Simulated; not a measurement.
# ZnLuO6Ca2, PBE: a self-consistent calculation at fixed positions

Program: an electronic-structure code (development build), plane waves with its own PAW datasets. The cell is a known structure type with other elements put in, then strained and with its atoms displaced. It was generated, and needn't be a real material.

## Input

Lengths are in Å, energies in eV and positions fractional. Keys for the starting density, mixing and convergence are left out.

```yaml
crystal:
  lattice:
    - [-0.008209, 3.901176, 3.924972]
    - [3.909751, -0.015346, 3.932109]
    - [3.912428, 3.91099, -0.018023]
  atoms:
    - { symbol: Zn, position: [0.502633, 0.507731, 0.499314] }
    - { symbol: Lu, position: [0.996348, 0.002598, 0.007064] }
    - { symbol: O, position: [0.726482, 0.274012, 0.26842] }
    - { symbol: O, position: [0.274468, 0.7334, 0.264038] }
    - { symbol: O, position: [0.271112, 0.733237, 0.725966] }
    - { symbol: O, position: [0.726696, 0.267506, 0.727862] }
    - { symbol: O, position: [0.276237, 0.277299, 0.727299] }
    - { symbol: O, position: [0.738691, 0.718685, 0.272371] }
    - { symbol: Ca, position: [0.253634, 0.244556, 0.261696] }
    - { symbol: Ca, position: [0.742473, 0.750548, 0.754778] }
kpoints:
  mp_grid: { grid: [4, 4, 4], shift: [0.5, 0.5, 0.0] }
magnetization:
  spin_polarized: false
scf:
  occupations: { method: fermi_dirac }
  lower_state_search: "off"
hamiltonian:
  pseudopotentials: { kind: paw }
  xc: pbe
basis:
  ecutwfc: 420
```

## Result

- Free energy: -25093.0989 eV per cell, -2509.3099 eV per atom (its zero depends on the PAW datasets)
- Energy extrapolated to zero smearing: -25093.0151 eV per cell
- Valence electrons: 93
- k-points at the start of the run: 32
- Spin: not polarised

Electrons near each atom are the smooth valence density's integral over a sphere (radii in Å: Zn 1.40, Lu 1.40, O 0.95, Ca 1.40). The spheres may overlap, only waves up to 11 Å⁻¹ are summed, and the values aren't ionic charges.

| Atom | Electrons |
|---|---|
| Zn 1 | 14.29 |
| Lu 2 | 23.48 |
| O 3 | 5.68 |
| O 4 | 5.68 |
| O 5 | 5.68 |
| O 6 | 5.68 |
| O 7 | 5.66 |
| O 8 | 5.71 |
| Ca 9 | 8.32 |
| Ca 10 | 8.32 |

Long-wave Fourier components of the smooth valence density, as its integral over the cell times exp(-iG·r), in electrons:

| h k l | d, Å | Re | Im |
|---|---|---|---|
| 0 0 1 | 4.541 | 6.33 | -1.00 |
| 0 1 0 | 4.537 | 6.62 | 0.16 |
| 1 0 0 | 4.526 | 5.93 | 0.68 |
| 1 1 1 | 4.513 | 6.68 | -0.17 |
| 1 1 0 | 3.938 | 26.1 | -0.75 |
| 0 1 1 | 3.915 | 25.9 | -0.68 |
| 1 0 1 | 3.914 | 26.0 | -0.43 |
| 0 1 -1 | 2.785 | 26.8 | 0.54 |
| 1 0 -1 | 2.780 | 26.7 | 1.85 |
| 1 2 1 | 2.772 | 26.8 | -1.38 |
| 1 -1 0 | 2.770 | 26.6 | 0.12 |
| 2 1 1 | 2.767 | 26.8 | -0.36 |
| 1 1 2 | 2.766 | 26.5 | -3.40 |
| 1 1 -1 | 2.377 | 9.19 | 1.18 |

This state isn't known to be the ground state.
